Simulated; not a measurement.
# F6PtK2H, PBE: a self-consistent calculation at fixed positions

Program: an electronic-structure code (development build), plane waves with its own PAW datasets. The cell is a crystal's, with a point defect. It was generated, and needn't be a real material.

## Input

Lengths are in Å, energies in eV and positions fractional. Keys for the starting density, mixing and convergence are left out.

```yaml
crystal:
  lattice:
    - [5.957163, -0.0022, -0.022912]
    - [-2.980487, 5.181528, 0.037208]
    - [-0.018457, 0.023954, 4.834796]
  atoms:
    - { symbol: F, position: [0.12084, 0.803793, 0.239125] }
    - { symbol: F, position: [0.135477, 0.293212, 0.279422] }
    - { symbol: F, position: [0.660303, 0.816148, 0.247466] }
    - { symbol: F, position: [0.855574, 0.138709, 0.733918] }
    - { symbol: F, position: [0.288602, 0.147113, 0.767464] }
    - { symbol: F, position: [0.842789, 0.703796, 0.759618] }
    - { symbol: Pt, position: [0.987883, 0.978844, 0.997348] }
    - { symbol: K, position: [0.317565, 0.665408, 0.732134] }
    - { symbol: K, position: [0.683875, 0.313981, 0.262815] }
    - { symbol: H, position: [0.882831, 0.884623, 0.511042] }
kpoints:
  mp_grid: { grid: [4, 4, 4], shift: [0.0, 0.5, 0.0] }
magnetization:
  spin_polarized: false
scf:
  occupations: { method: fermi_dirac, width: 0.0296 }
  lower_state_search: "off"
hamiltonian:
  pseudopotentials: { kind: paw }
  xc: pbe
basis:
  ecutwfc: 420
```

## Result

- Free energy: -20463.3335 eV per cell, -2046.3334 eV per atom (its zero depends on the PAW datasets)
- Energy extrapolated to zero smearing: -20463.3171 eV per cell
- Valence electrons: 79
- k-points at the start of the run: 32
- Spin: not polarised

Electrons near each atom are the smooth valence density's integral over a sphere (radii in Å: F 0.96, Pt 1.40, K 1.40, H 0.66). The spheres may overlap, only waves up to 11 Å⁻¹ are summed, and the values aren't ionic charges.

| Atom | Electrons |
|---|---|
| F 1 | 6.70 |
| F 2 | 6.65 |
| F 3 | 6.65 |
| F 4 | 6.70 |
| F 5 | 6.72 |
| F 6 | 6.76 |
| Pt 7 | 17.62 |
| K 8 | 7.79 |
| K 9 | 7.80 |
| H 10 | 0.39 |

Long-wave Fourier components of the smooth valence density, as the integral over the cell of the density times exp(-iG·r), in electrons:

| h k l | d, Å | Re | Im |
|---|---|---|---|
| 0 1 0 | 5.180 | 18.1 | 3.77 |
| 1 -1 0 | 5.166 | 18.0 | 1.13 |
| 1 0 0 | 5.163 | 21.0 | 1.84 |
| 0 0 1 | 4.835 | 12.1 | 0.15 |
| 0 1 1 | 3.552 | 11.2 | 5.40 |
| 1 -1 -1 | 3.550 | 13.4 | -6.46 |
| 1 0 -1 | 3.532 | 8.14 | -0.05 |
| 1 0 1 | 3.526 | 14.4 | 1.15 |
| 0 1 -1 | 3.517 | 13.7 | 0.43 |
| 1 -1 1 | 3.510 | 11.1 | -0.42 |
| 1 -2 0 | 2.989 | 10.8 | -1.84 |
| 1 1 0 | 2.987 | 10.2 | 2.21 |
| 2 -1 0 | 2.978 | 11.0 | -0.66 |
| 0 2 0 | 2.590 | -14.2 | -0.91 |

This state isn't known to be the ground state.
